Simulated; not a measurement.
# PtCoF6, a composed functional: a self-consistent calculation at fixed positions

Program: an electronic-structure code (development build), plane waves with its own PAW datasets. The cell is strained, with displaced atoms. It was generated, and needn't be a real material.

## Input

Lengths are in Å, energies in eV and positions fractional. Keys for the starting density, mixing and convergence are left out.

```yaml
crystal:
  lattice:
    - [4.926351, -0.013125, 0.015255]
    - [-2.474542, 4.20277, 0.101012]
    - [0.021622, -2.681975, 4.630639]
  atoms:
    - { symbol: Pt, position: [0.97656, 0.019614, 0.008324] }
    - { symbol: Co, position: [0.470003, 0.949202, 0.46471] }
    - { symbol: F, position: [0.254858, 0.89739, 0.794206] }
    - { symbol: F, position: [0.878857, 0.136943, 0.767598] }
    - { symbol: F, position: [0.652177, 0.505626, 0.761053] }
    - { symbol: F, position: [0.746217, 0.105836, 0.273985] }
    - { symbol: F, position: [0.093533, 0.869569, 0.269232] }
    - { symbol: F, position: [0.359074, 0.444991, 0.244823] }
kpoints:
  mp_grid: { grid: [5, 5, 4], shift: [0.5, 0.0, 0.0] }
magnetization:
  spin_polarized: false
scf:
  occupations: { method: fermi_dirac, width: 0.061 }
  lower_state_search: "off"
hamiltonian:
  pseudopotentials: { kind: paw }
  xc: { exchange: { rpbe: 0.32, pbe: 0.68 }, correlation: pbe }
basis:
  ecutwfc: 420
```

## Result

- Free energy: -22501.5226 eV per cell, -2812.6903 eV per atom (its zero depends on the PAW datasets)
- Energy extrapolated to zero smearing: -22501.4783 eV per cell
- Valence electrons: 77
- k-points at the start of the run: 51
- Spin: not polarised

Electrons near each atom are the smooth valence density's integral over a sphere (radii in Å: Pt 1.40, Co 1.39, F 0.96). The spheres may overlap, only waves up to 11 Å⁻¹ are summed, and the values aren't ionic charges.

| Atom | Electrons |
|---|---|
| Pt 1 | 18.19 |
| Co 2 | 17.06 |
| F 3 | 6.72 |
| F 4 | 6.84 |
| F 5 | 6.73 |
| F 6 | 6.86 |
| F 7 | 6.72 |
| F 8 | 6.80 |

Long-wave Fourier components of the smooth valence density, as the integral over the cell of the density times exp(-iG·r), in electrons:

| h k l | d, Å | Re | Im |
|---|---|---|---|
| 0 0 1 | 4.698 | 1.19 | -4.04 |
| 1 -1 0 | 4.099 | 0.69 | 3.52 |
| 1 0 0 | 4.093 | 1.01 | 0.39 |
| 0 1 -1 | 3.964 | -0.51 | -1.16 |
| 0 1 0 | 3.686 | 30.8 | 0.69 |
| 1 -1 1 | 3.612 | 30.0 | 0.47 |
| 1 0 -1 | 3.583 | 29.9 | 0.85 |
| 1 0 1 | 2.751 | 15.7 | 4.14 |
| 1 -1 -1 | 2.742 | 15.8 | 0.48 |
| 0 1 -2 | 2.633 | 17.7 | -4.05 |
| 2 -1 0 | 2.463 | 7.14 | 2.89 |
| 1 -2 1 | 2.437 | 8.78 | 1.84 |
| 1 1 -1 | 2.425 | 2.20 | 0.91 |
| 0 1 1 | 2.396 | -1.58 | -7.30 |

This state isn't known to be the ground state. Spin polarisation was switched off, and a magnetic state may lie much lower.
